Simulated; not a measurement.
# In3Tm, PBE +U: a self-consistent calculation at fixed positions

Program: an electronic-structure code (development build), plane waves with its own PAW datasets. The cell is strained, with displaced atoms. It was generated, and needn't be a real material.

## Input

Lengths are in Å, energies in eV and positions fractional. Keys for the starting density, mixing and convergence are left out.

```yaml
crystal:
  lattice:
    - [4.564515, 0.134803, 0.075996]
    - [0.134803, 4.704899, -0.159481]
    - [0.075996, -0.159481, 4.716301]
  atoms:
    - { symbol: In, position: [0.016057, 0.514451, 0.526703] }
    - { symbol: In, position: [0.471751, 0.930862, 0.527091] }
    - { symbol: In, position: [0.482195, 0.544905, 0.959003] }
    - { symbol: Tm, position: [0.013754, 0.956468, 0.957808] }
kpoints:
  mp_grid: { grid: [4, 4, 4], shift: [0.0, 0.0, 0.5] }
magnetization:
  spin_polarized: true
scf:
  occupations: { method: fermi_dirac }
hamiltonian:
  pseudopotentials: { kind: paw }
  xc: pbe
  hubbard:
    projectors: all-electron-ortho-atomic
    sites: [{ species: Tm, l: f, u: 7.18, j: 0.91 }]
basis:
  ecutwfc: 420
```

## Result

- Free energy: -29704.6512 eV per cell, -7426.1628 eV per atom (its zero depends on the PAW datasets)
- Energy extrapolated to zero smearing: -29704.6229 eV per cell
- Valence electrons: 62
- k-points at the start of the run: 32
- Spin: collinear
- Total spin moment of the cell: about 1.0 μB

Electrons near each atom are the smooth valence density's integral over a sphere (radii in Å: In 1.40, Tm 1.40). The spheres may overlap, only waves up to 11 Å⁻¹ are summed, and the values aren't ionic charges. The spin moments are the program's own, from other spheres that don't overlap.

| Atom | Electrons | Spin moment, μB |
|---|---|---|
| In 1 | 11.50 | 0.00 |
| In 2 | 11.54 | 0.00 |
| In 3 | 11.55 | 0.00 |
| Tm 4 | 21.06 | 1.04 |

Eigenvalues of the Hubbard occupation matrices (spin up; spin down):

- Tm 4 4f: 0.99 0.99 0.99 0.99 0.99 1.00 1.00; 0.00 0.98 0.98 0.99 0.99 0.99 0.99

Long-wave Fourier components of the smooth valence density, as its integral over the cell times exp(-iG·r), in electrons:

| h k l | d, Å | Re | Im |
|---|---|---|---|
| 0 0 1 | 4.706 | 8.39 | 11.1 |
| 0 1 0 | 4.691 | 7.91 | 13.2 |
| 1 0 0 | 4.557 | 9.18 | -5.55 |
| 0 1 -1 | 3.443 | 11.2 | 0.34 |
| 1 1 0 | 3.371 | 9.80 | -1.44 |
| 1 0 1 | 3.334 | 9.08 | 2.26 |
| 1 0 -1 | 3.217 | 6.99 | -2.36 |
| 0 1 1 | 3.213 | 6.01 | 4.54 |
| 1 -1 0 | 3.175 | 6.95 | -0.69 |
| 1 1 -1 | 2.771 | 33.4 | 0.68 |
| 1 -1 1 | 2.724 | 33.3 | -1.33 |
| 1 1 1 | 2.711 | 32.8 | 7.61 |
| 1 -1 -1 | 2.549 | 30.6 | -6.94 |
| 0 0 2 | 2.353 | 27.8 | 5.83 |

This state isn't known to be the ground state. An open f shell has many self-consistent states, and a run often ends in a higher one.
